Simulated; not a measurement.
# O6Ti2Au2, r2SCAN0: a self-consistent calculation at fixed positions

Program: an electronic-structure code (development build), plane waves with its own PAW datasets. The cell is a known structure type with other elements put in, at an estimated volume. It was generated, and needn't be a real material.

## Input

Lengths are in Å, energies in eV and positions fractional. Keys for the starting density, mixing and convergence are left out.

```yaml
crystal:
  lattice:
    - [2.603206, 4.508884, 0.0]
    - [-2.603206, 4.508884, 0.0]
    - [-2.603206, 1.502958, 4.389908]
  atoms:
    - { symbol: O, position: [0.665, 0.085, 0.75] }
    - { symbol: O, position: [0.25, 0.915, 0.75] }
    - { symbol: O, position: [0.835, 0.5, 0.75] }
    - { symbol: O, position: [0.75, 0.085, 0.25] }
    - { symbol: O, position: [0.335, 0.915, 0.25] }
    - { symbol: O, position: [0.165, 0.5, 0.25] }
    - { symbol: Ti, position: [0.0, 0.0, 0.0] }
    - { symbol: Ti, position: [0.5, 0.0, 0.5] }
    - { symbol: Au, position: [0.25, 0.5, 0.75] }
    - { symbol: Au, position: [0.75, 0.5, 0.25] }
kpoints:
  mp_grid: { grid: [3, 3, 3], shift: [0, 0, 0] }
magnetization:
  spin_polarized: false
scf:
  occupations: { method: gaussian, width: 0.0496 }
hamiltonian:
  pseudopotentials: { kind: paw }
  xc: r2scan0
basis:
  ecutwfc: 500
```

## Result

The hybrid ran on the mesh above. Its free energy and density were then corrected to a 4×5×4 mesh, by adding the change that an r2SCAN run showed between the two meshes.

- Free energy: -34734.8086 eV per cell, -3473.4809 eV per atom (its zero depends on the PAW datasets)
- Valence electrons: 98
- k-points at the start of the run: 6
- Spin: not polarised

Electrons near each atom are the smooth valence density's integral over a sphere (radii in Å: O 0.95, Ti 1.40, Au 1.40). The spheres may overlap, only waves up to 11 Å⁻¹ are summed, and the values aren't ionic charges.

| Atom | Electrons |
|---|---|
| O 1 | 5.80 |
| O 2 | 5.80 |
| O 3 | 5.80 |
| O 4 | 5.80 |
| O 5 | 5.80 |
| O 6 | 5.80 |
| Ti 7 | 12.30 |
| Ti 8 | 12.30 |
| Au 9 | 17.78 |
| Au 10 | 17.78 |

Long-wave Fourier components of the smooth valence density, as its integral over the cell times exp(-iG·r), in electrons:

| h k l | d, Å | Re | Im |
|---|---|---|---|
| 1 1 1 | 3.720 | -3.69 | 0.00 |
| 0 1 0 | 3.720 | -3.69 | 0.00 |
| 1 0 -1 | 3.720 | -3.69 | 0.00 |
| 0 1 2 | 2.659 | 27.6 | 0.00 |
| 1 0 1 | 2.659 | 27.6 | 0.00 |
| 1 1 -1 | 2.659 | 27.6 | 0.00 |
| 1 2 1 | 2.603 | 23.0 | 0.00 |
| 1 -1 -1 | 2.603 | 23.0 | 0.00 |
| 2 1 0 | 2.603 | 23.0 | 0.00 |
| 1 2 2 | 2.239 | -13.2 | 0.00 |
| 1 -1 0 | 2.239 | -13.2 | 0.00 |
| 1 -1 -2 | 2.239 | 13.2 | 0.00 |
| 2 1 1 | 2.239 | 13.2 | 0.00 |
| 1 2 0 | 2.239 | 13.2 | 0.00 |

This state isn't known to be the ground state.
